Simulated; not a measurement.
# GdH2, PBE: a self-consistent calculation at fixed positions

Program: an electronic-structure code (development build), plane waves with its own PAW datasets. The cell matches entry 9009015 of the Crystallography Open Database, at 1.037 times its volume per atom.

## Input

Lengths are in Å, energies in eV and positions fractional. Keys for the starting density, mixing and convergence are left out.

```yaml
crystal:
  lattice:
    - [0.0, 2.683924, 2.683924]
    - [2.683924, 0.0, 2.683924]
    - [2.683924, 2.683924, 0.0]
  atoms:
    - { symbol: Gd, position: [0.0, 0.0, 0.0] }
    - { symbol: H, position: [0.25, 0.25, 0.25] }
    - { symbol: H, position: [0.75, 0.75, 0.75] }
kpoints:
  mp_grid: { grid: [6, 6, 6], shift: [0.0, 0.0, 0.0] }
magnetization:
  spin_polarized: false
scf:
  occupations: { method: fermi_dirac }
  lower_state_search: "off"
hamiltonian:
  pseudopotentials: { kind: paw }
  xc: pbe
basis:
  ecutwfc: 420
```

## Result

- Free energy: -9358.8560 eV per cell, -3119.6187 eV per atom (its zero depends on the PAW datasets)
- Energy extrapolated to zero smearing: -9358.4675 eV per cell
- Valence electrons: 20
- k-points at the start of the run: 16
- Spin: not polarised

Electrons near each atom are the smooth valence density's integral over a sphere (radii in Å: Gd 1.40, H 0.66). The spheres may overlap, only waves up to 11 Å⁻¹ are summed, and the values aren't ionic charges.

| Atom | Electrons |
|---|---|
| Gd 1 | 15.82 |
| H 2 | 0.68 |
| H 3 | 0.68 |

Long-wave Fourier components of the smooth valence density, as its integral over the cell times exp(-iG·r), in electrons:

| h k l | d, Å | Re | Im |
|---|---|---|---|
| 0 1 0 | 3.099 | 10.8 | 0.00 |
| 1 0 0 | 3.099 | 10.8 | 0.00 |
| 0 0 1 | 3.099 | 10.8 | 0.00 |
| 1 1 1 | 3.099 | 10.8 | 0.00 |
| 0 1 1 | 2.684 | 8.13 | 0.00 |
| 1 0 1 | 2.684 | 8.13 | 0.00 |
| 1 1 0 | 2.684 | 8.13 | 0.00 |
| 1 -1 0 | 1.898 | 7.00 | 0.00 |
| 0 1 -1 | 1.898 | 7.00 | 0.00 |
| 1 0 -1 | 1.898 | 7.00 | 0.00 |
| 1 1 2 | 1.898 | 7.00 | 0.00 |
| 1 2 1 | 1.898 | 7.00 | 0.00 |
| 2 1 1 | 1.898 | 7.00 | 0.00 |
| 0 2 1 | 1.619 | 4.43 | 0.00 |

This state isn't known to be the ground state.
